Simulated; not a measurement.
# Pt7Cu, r2SCAN: a self-consistent calculation at fixed positions

Program: an electronic-structure code (development build), plane waves with its own PAW datasets. The cell is disordered. It was generated, and needn't be a real material.

## Input

Lengths are in Å, energies in eV and positions fractional. Keys for the starting density, mixing and convergence are left out.

```yaml
crystal:
  lattice:
    - [5.178948, -0.870778, -0.754156]
    - [-0.837226, 5.096769, -0.284493]
    - [0.233725, -0.110652, 4.920964]
  atoms:
    - { symbol: Pt, position: [0.515632, 0.281089, 0.76806] }
    - { symbol: Pt, position: [0.421927, 0.562937, 0.290962] }
    - { symbol: Pt, position: [0.075397, 0.160954, 0.454996] }
    - { symbol: Pt, position: [0.60993, 0.059161, 0.191963] }
    - { symbol: Pt, position: [0.261089, 0.658467, 0.751765] }
    - { symbol: Pt, position: [0.040156, 0.218053, 0.957183] }
    - { symbol: Pt, position: [0.813438, 0.749098, 0.675918] }
    - { symbol: Cu, position: [0.884976, 0.603955, 0.147629] }
kpoints:
  mp_grid: { grid: [4, 4, 4], shift: [0.0, 0.5, 0.0] }
magnetization:
  spin_polarized: false
scf:
  occupations: { method: gaussian, width: 0.0161 }
  lower_state_search: "off"
hamiltonian:
  pseudopotentials: { kind: paw }
  xc: r2scan
basis:
  ecutwfc: 500
```

## Result

- Free energy: -94385.7226 eV per cell, -11798.2153 eV per atom (its zero depends on the PAW datasets)
- Energy extrapolated to zero smearing: -94385.7218 eV per cell
- Valence electrons: 145
- k-points at the start of the run: 32
- Spin: not polarised

Electrons near each atom are the smooth valence density's integral over a sphere (radii in Å: Pt 1.40, Cu 1.40). The spheres may overlap, only waves up to 11 Å⁻¹ are summed, and the values aren't ionic charges.

| Atom | Electrons |
|---|---|
| Pt 1 | 17.14 |
| Pt 2 | 17.28 |
| Pt 3 | 17.39 |
| Pt 4 | 17.06 |
| Pt 5 | 17.11 |
| Pt 6 | 17.42 |
| Pt 7 | 17.27 |
| Cu 8 | 18.63 |

Long-wave Fourier components of the smooth valence density, as its integral over the cell times exp(-iG·r), in electrons:

| h k l | d, Å | Re | Im |
|---|---|---|---|
| 1 0 0 | 5.001 | 5.80 | 3.65 |
| 0 1 0 | 4.880 | -13.6 | -3.54 |
| 0 0 1 | 4.872 | 6.95 | 0.68 |
| 1 -1 0 | 4.242 | 13.3 | 7.45 |
| 1 0 -1 | 3.731 | -6.62 | 6.29 |
| 0 1 -1 | 3.675 | -3.39 | -5.43 |
| 1 0 1 | 3.290 | 13.6 | 8.73 |
| 0 1 1 | 3.258 | -5.43 | -4.99 |
| 1 -1 -1 | 3.202 | -24.4 | -10.1 |
| 1 -1 1 | 3.196 | -9.17 | 0.73 |
| 1 1 0 | 3.038 | -6.02 | 7.74 |
| 1 1 -1 | 2.772 | 0.21 | -7.37 |
| 2 -1 0 | 2.590 | 37.9 | 1.71 |
| 1 -2 0 | 2.539 | -10.9 | 14.8 |

This state isn't known to be the ground state.
